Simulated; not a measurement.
# O10Sr2CsTa3, r2SCAN: a self-consistent calculation at fixed positions

Program: an electronic-structure code (development build), plane waves with its own PAW datasets. The cell is strained, with displaced atoms. It was generated, and needn't be a real material.

## Input

Lengths are in Å, energies in eV and positions fractional. Keys for the starting density, mixing and convergence are left out.

```yaml
crystal:
  lattice:
    - [3.97657603, -0.06808035, -0.10132722]
    - [-0.06808035, 3.90834084, 0.0598285]
    - [-0.403747, 0.23839179, 15.76960236]
  atoms:
    - { symbol: O, position: [0.03184923, 0.51443026, 0.2588867] }
    - { symbol: O, position: [0.4849384, 0.00628769, 0.250713] }
    - { symbol: O, position: [0.01337333, 0.50735486, 0.74245147] }
    - { symbol: O, position: [0.45496196, 0.00922734, 0.74486608] }
    - { symbol: Sr, position: [0.52291383, 0.48743138, 0.14378982] }
    - { symbol: Sr, position: [0.49458803, 0.50726148, 0.84734726] }
    - { symbol: O, position: [0.01084277, 0.99955564, 0.39585383] }
    - { symbol: O, position: [0.00747942, 0.9844461, 0.60969197] }
    - { symbol: Cs, position: [0.50927911, 0.4909904, 0.49193643] }
    - { symbol: Ta, position: [0.01898266, 0.00488677, 0.28052695] }
    - { symbol: Ta, position: [0.99867201, 0.00666686, 0.71388331] }
    - { symbol: O, position: [0.03109657, 0.99083812, 0.12938033] }
    - { symbol: O, position: [0.98787539, 0.9571889, 0.8724413] }
    - { symbol: O, position: [0.96050261, 0.52095822, 0.00049331] }
    - { symbol: O, position: [0.49575315, 0.0295506, 0.00375783] }
    - { symbol: Ta, position: [0.97501073, 0.96623848, 0.00897253] }
kpoints:
  mp_grid: { grid: [5, 5, 2], shift: [0.0, 0.5, 0.0] }
magnetization:
  spin_polarized: false
scf:
  occupations: { method: cold, width: 0.0507 }
  lower_state_search: "off"
hamiltonian:
  pseudopotentials: { kind: paw }
  xc: r2scan
basis:
  ecutwfc: 500
```

## Result

- Free energy: -48337.7272 eV per cell, -3021.1079 eV per atom (its zero depends on the PAW datasets)
- Energy extrapolated to zero smearing: -48337.7272 eV per cell
- Valence electrons: 128
- k-points at the start of the run: 26
- Spin: not polarised

Electrons near each atom are the smooth valence density's integral over a sphere (radii in Å: O 0.95, Sr 1.40, Cs 1.40, Ta 1.40). The spheres may overlap, only waves up to 11 Å⁻¹ are summed, and the values aren't ionic charges.

| Atom | Electrons |
|---|---|
| O 1 | 5.83 |
| O 2 | 5.81 |
| O 3 | 5.84 |
| O 4 | 5.85 |
| Sr 5 | 8.04 |
| Sr 6 | 8.06 |
| O 7 | 5.72 |
| O 8 | 5.93 |
| Cs 9 | 6.68 |
| Ta 10 | 11.88 |
| Ta 11 | 12.53 |
| O 12 | 5.80 |
| O 13 | 5.68 |
| O 14 | 5.92 |
| O 15 | 5.81 |
| Ta 16 | 12.23 |

Long-wave Fourier components of the smooth valence density, as the integral over the cell of the density times exp(-iG·r), in electrons:

| h k l | d, Å | Re | Im |
|---|---|---|---|
| 0 0 1 | 15.749 | 20.2 | -0.88 |
| 0 0 2 | 7.875 | -16.5 | -2.03 |
| 0 0 3 | 5.250 | 11.3 | -3.68 |
| 1 0 0 | 3.971 | 28.7 | -2.22 |
| 0 0 4 | 3.937 | 24.4 | -0.55 |
| 0 1 0 | 3.905 | 28.4 | 2.85 |
| 1 0 -1 | 3.897 | 1.29 | 2.80 |
| 0 1 1 | 3.817 | -0.04 | 1.80 |
| 1 0 1 | 3.805 | -0.30 | 3.05 |
| 0 1 -1 | 3.765 | 2.32 | 3.02 |
| 1 0 -2 | 3.620 | -5.78 | 7.58 |
| 0 1 2 | 3.540 | -6.58 | -0.84 |
| 1 0 2 | 3.476 | -5.21 | 5.28 |
| 0 1 -2 | 3.459 | -4.08 | 3.76 |

This state isn't known to be the ground state.
